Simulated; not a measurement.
# Zr2Ni4, a composed functional: a self-consistent calculation at fixed positions

Program: an electronic-structure code (development build), plane waves with its own PAW datasets. The cell is a known structure type with other elements put in, then strained and with its atoms displaced. It was generated, and needn't be a real material.

## Input

Lengths are in Å, energies in eV and positions fractional. Keys for the starting density, mixing and convergence are left out.

```yaml
crystal:
  lattice:
    - [-0.011231, 3.570594, 3.505302]
    - [3.521625, 0.024048, 3.470023]
    - [3.549352, 3.563041, -0.003678]
  atoms:
    - { symbol: Zr, position: [0.992111, 0.017728, 0.01566] }
    - { symbol: Zr, position: [0.246204, 0.239755, 0.263956] }
    - { symbol: Ni, position: [0.653859, 0.621243, 0.658558] }
    - { symbol: Ni, position: [0.150359, 0.610371, 0.599881] }
    - { symbol: Ni, position: [0.617998, 0.66865, 0.120023] }
    - { symbol: Ni, position: [0.650715, 0.117591, 0.61372] }
kpoints:
  mp_grid: { grid: [5, 5, 5], shift: [0.0, 0.0, 0.5] }
magnetization:
  spin_polarized: false
scf:
  occupations: { method: fermi_dirac, width: 0.0789 }
  lower_state_search: "off"
hamiltonian:
  pseudopotentials: { kind: paw }
  xc: { exchange: r2scan, correlation: pbesol }
basis:
  ecutwfc: 500
```

## Result

- Free energy: -31804.3746 eV per cell, -5300.7291 eV per atom (its zero depends on the PAW datasets)
- Energy extrapolated to zero smearing: -31804.3214 eV per cell
- Valence electrons: 96
- k-points at the start of the run: 63
- Spin: not polarised

Electrons near each atom are the smooth valence density's integral over a sphere (radii in Å: Zr 1.40, Ni 1.38). The spheres may overlap, only waves up to 11 Å⁻¹ are summed, and the values aren't ionic charges.

| Atom | Electrons |
|---|---|
| Zr 1 | 9.97 |
| Zr 2 | 9.98 |
| Ni 3 | 17.88 |
| Ni 4 | 17.88 |
| Ni 5 | 17.87 |
| Ni 6 | 17.90 |

Long-wave Fourier components of the smooth valence density, as its integral over the cell times exp(-iG·r), in electrons:

| h k l | d, Å | Re | Im |
|---|---|---|---|
| 1 0 0 | 4.095 | -12.0 | 15.6 |
| 0 0 1 | 4.083 | -14.1 | 12.8 |
| 1 1 1 | 4.077 | -12.2 | -17.9 |
| 0 1 0 | 4.040 | -10.8 | 14.7 |
| 1 0 1 | 3.555 | -8.04 | 1.24 |
| 0 1 1 | 3.541 | 2.58 | -1.14 |
| 1 1 0 | 3.489 | -2.94 | -0.62 |
| 1 1 2 | 2.515 | 10.9 | 10.7 |
| 1 -1 0 | 2.503 | 8.87 | 7.54 |
| 2 1 1 | 2.501 | 10.5 | 2.45 |
| 1 0 -1 | 2.499 | 9.34 | 2.40 |
| 0 1 -1 | 2.479 | 9.22 | 6.71 |
| 1 2 1 | 2.472 | 7.97 | -0.19 |
| 2 1 2 | 2.145 | 12.1 | -22.4 |

This state isn't known to be the ground state.
